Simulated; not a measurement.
# Cu6As2, PBE: a self-consistent calculation at fixed positions

Program: an electronic-structure code (development build), plane waves with its own PAW datasets. The cell is a known structure type with other elements put in, at an estimated volume. It was generated, and needn't be a real material.

## Input

Lengths are in Å, energies in eV and positions fractional. Keys for the starting density, mixing and convergence are left out.

```yaml
crystal:
  lattice:
    - [4.140773, 0.0, 0.0]
    - [-2.070387, 3.586019, 0.0]
    - [0.0, 0.0, 7.271651]
  atoms:
    - { symbol: Cu, position: [0.0, 0.0, 0.2] }
    - { symbol: Cu, position: [0.0, 0.0, 0.8] }
    - { symbol: As, position: [0.3333, 0.6667, 0.29] }
    - { symbol: As, position: [0.6667, 0.3333, 0.71] }
    - { symbol: Cu, position: [0.3333, 0.6667, 0.58] }
    - { symbol: Cu, position: [0.6667, 0.3333, 0.42] }
    - { symbol: Cu, position: [0.3333, 0.6667, 0.96] }
    - { symbol: Cu, position: [0.6667, 0.3333, 0.04] }
kpoints:
  mp_grid: { grid: [5, 5, 3], shift: [0.0, 0.0, 0.5] }
magnetization:
  spin_polarized: false
scf:
  occupations: { method: fermi_dirac }
  lower_state_search: "off"
hamiltonian:
  pseudopotentials: { kind: paw }
  xc: pbe
basis:
  ecutwfc: 420
```

## Result

- Free energy: -49461.6629 eV per cell, -6182.7079 eV per atom (its zero depends on the PAW datasets)
- Energy extrapolated to zero smearing: -49461.6173 eV per cell
- Valence electrons: 144
- k-points at the start of the run: 24
- Spin: not polarised

Electrons near each atom are the smooth valence density's integral over a sphere (radii in Å: Cu 1.40, As 1.40). The spheres may overlap, only waves up to 11 Å⁻¹ are summed, and the values aren't ionic charges.

| Atom | Electrons |
|---|---|
| Cu 1 | 18.67 |
| Cu 2 | 18.67 |
| As 3 | 14.63 |
| As 4 | 14.63 |
| Cu 5 | 18.96 |
| Cu 6 | 18.96 |
| Cu 7 | 18.73 |
| Cu 8 | 18.73 |

Long-wave Fourier components of the smooth valence density, as the integral over the cell of the density times exp(-iG·r), in electrons:

| h k l | d, Å | Re | Im |
|---|---|---|---|
| 0 0 1 | 7.272 | 7.60 | 0.00 |
| 0 0 2 | 3.636 | -0.58 | 0.00 |
| 0 1 0 | 3.586 | -11.1 | 0.00 |
| 1 0 0 | 3.586 | -11.1 | 0.00 |
| 1 -1 0 | 3.586 | -11.1 | 0.00 |
| 0 1 1 | 3.216 | 9.17 | 0.00 |
| 0 1 -1 | 3.216 | 11.8 | 0.00 |
| 1 0 1 | 3.216 | 11.8 | 0.00 |
| 1 0 -1 | 3.216 | 9.17 | 0.00 |
| 1 -1 1 | 3.216 | 9.17 | 0.00 |
| 1 -1 -1 | 3.216 | 11.8 | 0.00 |
| 0 1 2 | 2.553 | -31.9 | 0.00 |
| 0 1 -2 | 2.553 | -33.8 | 0.00 |
| 1 0 2 | 2.553 | -33.8 | 0.00 |

This state isn't known to be the ground state.
